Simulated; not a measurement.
# Zr2In2Au4, a composed functional: a self-consistent calculation at fixed positions

Program: an electronic-structure code (development build), plane waves with its own PAW datasets. The cell is strained, with displaced atoms. It was generated, and needn't be a real material.

## Input

Lengths are in Å, energies in eV and positions fractional. Keys for the starting density, mixing and convergence are left out.

```yaml
crystal:
  lattice:
    - [-6.674472, 3.311317, 3.390749]
    - [3.300088, -0.00443, 3.320883]
    - [3.327755, 3.324449, -0.032096]
  atoms:
    - { symbol: Zr, position: [0.261496, 0.737059, 0.760875] }
    - { symbol: Zr, position: [0.76518, 0.272658, 0.24988] }
    - { symbol: In, position: [0.995114, 0.053244, 0.976437] }
    - { symbol: In, position: [0.481885, 0.445027, 0.518416] }
    - { symbol: Au, position: [0.120067, 0.360586, 0.382677] }
    - { symbol: Au, position: [0.63806, 0.876849, 0.886067] }
    - { symbol: Au, position: [0.391302, 0.119774, 0.148766] }
    - { symbol: Au, position: [0.8754, 0.585394, 0.681478] }
kpoints:
  mp_grid: { grid: [3, 5, 5], shift: [0.5, 0.0, 0.0] }
magnetization:
  spin_polarized: false
scf:
  occupations: { method: gaussian, width: 0.104 }
  lower_state_search: "off"
hamiltonian:
  pseudopotentials: { kind: paw }
  xc:
    exchange: { pbe: { weight: 1.0, kappa: 1.188, mu: 0.2762 } }
    correlation: pbesol
basis:
  ecutwfc: 420
```

## Result

- Free energy: -72859.7317 eV per cell, -9107.4665 eV per atom (its zero depends on the PAW datasets)
- Energy extrapolated to zero smearing: -72859.7238 eV per cell
- Valence electrons: 126
- k-points at the start of the run: 38
- Spin: not polarised

Electrons near each atom are the smooth valence density's integral over a sphere (radii in Å: Zr 1.40, In 1.40, Au 1.40). The spheres may overlap, only waves up to 11 Å⁻¹ are summed, and the values aren't ionic charges.

| Atom | Electrons |
|---|---|
| Zr 1 | 10.03 |
| Zr 2 | 10.13 |
| In 3 | 11.72 |
| In 4 | 11.65 |
| Au 5 | 18.09 |
| Au 6 | 18.05 |
| Au 7 | 18.07 |
| Au 8 | 18.13 |

Long-wave Fourier components of the smooth valence density, as its integral over the cell times exp(-iG·r), in electrons:

| h k l | d, Å | Re | Im |
|---|---|---|---|
| 1 0 0 | 7.719 | 0.57 | 1.67 |
| 0 0 1 | 4.021 | 3.26 | 3.70 |
| 0 1 0 | 4.018 | -2.51 | -9.66 |
| 1 -1 -1 | 3.996 | -0.07 | 2.21 |
| 1 0 -1 | 3.873 | 7.42 | 2.64 |
| 2 0 0 | 3.859 | 4.60 | 5.09 |
| 1 -1 0 | 3.830 | -1.16 | 2.47 |
| 0 1 1 | 3.824 | 0.26 | 1.47 |
| 1 1 0 | 3.346 | -22.3 | -2.96 |
| 2 -1 -1 | 3.325 | -21.6 | 1.26 |
| 1 0 1 | 3.322 | -20.3 | 9.71 |
| 2 0 -1 | 3.085 | 0.84 | 2.43 |
| 1 1 1 | 3.047 | -1.53 | -0.79 |
| 2 -1 0 | 3.044 | -0.60 | 4.74 |

This state isn't known to be the ground state.
